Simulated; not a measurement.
# Pb2Ti2O6, r2SCAN: a self-consistent calculation at fixed positions

Program: an electronic-structure code (development build), plane waves with its own PAW datasets. The cell matches entry 2107521 of the Crystallography Open Database, at 0.968 times its volume per atom.

## Input

Lengths are in Å, energies in eV and positions fractional. Keys for the starting density, mixing and convergence are left out.

```yaml
crystal:
  lattice:
    - [3.85653096, 3.85653096, 0.0]
    - [3.85653096, -3.85653096, 0.0]
    - [0.0, 0.0, 4.10448754]
  atoms:
    - { symbol: Pb, position: [0.0, 0.0, 0.0] }
    - { symbol: Pb, position: [0.5, 0.5, 0.0] }
    - { symbol: Ti, position: [0.0, 0.5, 0.5382] }
    - { symbol: Ti, position: [0.5, 0.0, 0.5382] }
    - { symbol: O, position: [0.0, 0.5, 0.113] }
    - { symbol: O, position: [0.5, 0.0, 0.113] }
    - { symbol: O, position: [0.25, 0.25, 0.615] }
    - { symbol: O, position: [0.75, 0.75, 0.615] }
    - { symbol: O, position: [0.25, 0.75, 0.615] }
    - { symbol: O, position: [0.75, 0.25, 0.615] }
kpoints:
  mp_grid: { grid: [4, 4, 5], shift: [0.0, 0.0, 0.5] }
magnetization:
  spin_polarized: true
scf:
  occupations: { method: fermi_dirac }
hamiltonian:
  pseudopotentials: { kind: paw }
  xc: r2scan
basis:
  ecutwfc: 500
```

## Result

- Free energy: -32271.6698 eV per cell, -3227.1670 eV per atom (its zero depends on the PAW datasets)
- Energy extrapolated to zero smearing: -32271.6698 eV per cell
- Valence electrons: 88
- k-points at the start of the run: 18
- Spin: collinear, with every site's spin moment under 0.01 μB

Electrons near each atom are the smooth valence density's integral over a sphere (radii in Å: Pb 1.40, Ti 1.40, O 0.95). The spheres may overlap, only waves up to 11 Å⁻¹ are summed, and the values aren't ionic charges.

| Atom | Electrons |
|---|---|
| Pb 1 | 11.86 |
| Pb 2 | 11.86 |
| Ti 3 | 12.21 |
| Ti 4 | 12.21 |
| O 5 | 5.76 |
| O 6 | 5.76 |
| O 7 | 5.77 |
| O 8 | 5.77 |
| O 9 | 5.77 |
| O 10 | 5.77 |

Long-wave Fourier components of the smooth valence density, as its integral over the cell times exp(-iG·r), in electrons:

| h k l | d, Å | Re | Im |
|---|---|---|---|
| 0 0 1 | 4.104 | -5.56 | 11.0 |
| 1 1 0 | 3.857 | -8.66 | 0.00 |
| 1 -1 0 | 3.857 | -8.66 | 0.00 |
| 1 1 1 | 2.811 | 20.6 | 2.38 |
| 1 1 -1 | 2.811 | 20.6 | -2.38 |
| 1 -1 1 | 2.811 | 20.6 | 2.38 |
| 1 -1 -1 | 2.811 | 20.6 | -2.38 |
| 2 0 0 | 2.727 | 18.2 | 0.00 |
| 0 2 0 | 2.727 | 18.2 | 0.00 |
| 2 0 1 | 2.271 | 16.0 | -11.6 |
| 2 0 -1 | 2.271 | 16.0 | 11.6 |
| 0 2 1 | 2.271 | 16.0 | -11.6 |
| 0 2 -1 | 2.271 | 16.0 | 11.6 |
| 0 0 2 | 2.052 | 20.2 | -23.5 |

This state isn't known to be the ground state.
